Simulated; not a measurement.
# YInPd2, r2SCAN: a self-consistent calculation at fixed positions

Program: an electronic-structure code (development build), plane waves with its own PAW datasets. The cell is a known structure type with other elements put in, at an estimated volume. It was generated, and needn't be a real material.

## Input

Lengths are in Å, energies in eV and positions fractional. Keys for the starting density, mixing and convergence are left out.

```yaml
crystal:
  lattice:
    - [0.0, 3.398565, 3.398565]
    - [3.398565, 0.0, 3.398565]
    - [3.398565, 3.398565, 0.0]
  atoms:
    - { symbol: "Y", position: [0.5, 0.5, 0.5] }
    - { symbol: In, position: [0.0, 0.0, 0.0] }
    - { symbol: Pd, position: [0.25, 0.25, 0.25] }
    - { symbol: Pd, position: [0.75, 0.75, 0.75] }
kpoints:
  mp_grid: { grid: [5, 5, 5], shift: [0.0, 0.0, 0.0] }
magnetization:
  spin_polarized: false
scf:
  occupations: { method: fermi_dirac }
  lower_state_search: "off"
hamiltonian:
  pseudopotentials: { kind: paw }
  xc: r2scan
basis:
  ecutwfc: 500
```

## Result

- Free energy: -23446.5282 eV per cell, -5861.6321 eV per atom (its zero depends on the PAW datasets)
- Energy extrapolated to zero smearing: -23446.4892 eV per cell
- Valence electrons: 60
- k-points at the start of the run: 10
- Spin: not polarised

Electrons near each atom are the smooth valence density's integral over a sphere (radii in Å: Y 1.40, In 1.40, Pd 1.40). The spheres may overlap, only waves up to 11 Å⁻¹ are summed, and the values aren't ionic charges.

| Atom | Electrons |
|---|---|
| Y 1 | 8.89 |
| In 2 | 11.52 |
| Pd 3 | 17.31 |
| Pd 4 | 17.31 |

Long-wave Fourier components of the smooth valence density, as its integral over the cell times exp(-iG·r), in electrons:

| h k l | d, Å | Re | Im |
|---|---|---|---|
| 0 0 1 | 3.924 | 2.45 | 0.00 |
| 0 1 0 | 3.924 | 2.45 | 0.00 |
| 1 0 0 | 3.924 | 2.45 | 0.00 |
| 1 1 1 | 3.924 | 2.45 | 0.00 |
| 0 1 1 | 3.399 | -11.3 | 0.00 |
| 1 0 1 | 3.399 | -11.3 | 0.00 |
| 1 1 0 | 3.399 | -11.3 | 0.00 |
| 0 1 -1 | 2.403 | 28.7 | 0.00 |
| 1 0 -1 | 2.403 | 28.7 | 0.00 |
| 1 1 2 | 2.403 | 28.7 | 0.00 |
| 1 2 1 | 2.403 | 28.7 | 0.00 |
| 1 -1 0 | 2.403 | 28.7 | 0.00 |
| 2 1 1 | 2.403 | 28.7 | 0.00 |
| 0 1 2 | 2.049 | 1.93 | 0.00 |

This state isn't known to be the ground state.
